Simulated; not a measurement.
# Pb2Pt4O8, a composed functional: a self-consistent calculation at fixed positions

Program: an electronic-structure code (development build), plane waves with its own PAW datasets. The cell is strained, with displaced atoms. It was generated, and needn't be a real material.

## Input

Lengths are in Å, energies in eV and positions fractional. Keys for the starting density, mixing and convergence are left out.

```yaml
crystal:
  lattice:
    - [6.351986, 0.124022, 0.075807]
    - [-2.823305, 5.736797, -0.014287]
    - [-1.828565, -1.569823, 4.908324]
  atoms:
    - { symbol: Pb, position: [0.686833, 0.819826, 0.111808] }
    - { symbol: Pb, position: [0.298763, 0.176561, 0.910095] }
    - { symbol: Pt, position: [0.038243, 0.487734, 0.533501] }
    - { symbol: Pt, position: [0.495815, 0.96885, 0.469436] }
    - { symbol: Pt, position: [0.984076, 0.488309, 0.026692] }
    - { symbol: Pt, position: [0.506342, 0.520813, 0.53862] }
    - { symbol: O, position: [0.598496, 0.286709, 0.393746] }
    - { symbol: O, position: [0.380958, 0.714408, 0.690712] }
    - { symbol: O, position: [0.361895, 0.496237, 0.163493] }
    - { symbol: O, position: [0.626148, 0.433762, 0.862099] }
    - { symbol: O, position: [0.20379, 0.888964, 0.179183] }
    - { symbol: O, position: [0.830147, 0.158424, 0.797817] }
    - { symbol: O, position: [0.108138, 0.252131, 0.450889] }
    - { symbol: O, position: [0.860967, 0.747903, 0.482143] }
kpoints:
  mp_grid: { grid: [4, 3, 4], shift: [0.5, 0.5, 0.5] }
magnetization:
  spin_polarized: false
scf:
  occupations: { method: gaussian, width: 0.0228 }
  lower_state_search: "off"
hamiltonian:
  pseudopotentials: { kind: paw }
  xc:
    exchange: { pbe: { weight: 1.0, kappa: 0.694, mu: 0.1524 } }
    correlation: lyp
basis:
  ecutwfc: 420
```

## Result

- Free energy: -77626.6134 eV per cell, -5544.7581 eV per atom (its zero depends on the PAW datasets)
- Energy extrapolated to zero smearing: -77626.6123 eV per cell
- Valence electrons: 148
- k-points at the start of the run: 24
- Spin: not polarised

Electrons near each atom are the smooth valence density's integral over a sphere (radii in Å: Pb 1.40, Pt 1.40, O 0.95). The spheres may overlap, only waves up to 11 Å⁻¹ are summed, and the values aren't ionic charges.

| Atom | Electrons |
|---|---|
| Pb 1 | 12.06 |
| Pb 2 | 12.05 |
| Pt 3 | 17.59 |
| Pt 4 | 17.52 |
| Pt 5 | 17.08 |
| Pt 6 | 17.64 |
| O 7 | 5.67 |
| O 8 | 5.84 |
| O 9 | 5.76 |
| O 10 | 5.79 |
| O 11 | 5.68 |
| O 12 | 5.64 |
| O 13 | 5.70 |
| O 14 | 5.52 |

Long-wave Fourier components of the smooth valence density, as the integral over the cell of the density times exp(-iG·r), in electrons:

| h k l | d, Å | Re | Im |
|---|---|---|---|
| 0 1 0 | 5.535 | -26.4 | -0.63 |
| 1 -1 0 | 5.322 | -10.2 | 7.81 |
| 1 0 0 | 5.226 | -11.6 | -2.63 |
| 0 0 1 | 4.935 | -17.6 | -0.67 |
| 1 0 -1 | 4.703 | 15.7 | 1.63 |
| 0 1 -1 | 4.378 | -5.62 | 2.71 |
| 1 -1 -1 | 3.909 | 7.09 | -8.20 |
| 1 -1 1 | 3.385 | 5.07 | -7.13 |
| 1 1 -1 | 3.328 | -8.79 | -11.3 |
| 0 1 1 | 3.240 | 12.4 | -9.43 |
| 1 -2 0 | 3.174 | 5.98 | -3.38 |
| 1 1 0 | 3.113 | -21.3 | -5.82 |
| 2 -1 -1 | 3.031 | -25.8 | -5.13 |
| 1 0 1 | 3.013 | 12.8 | 0.03 |

This state isn't known to be the ground state.
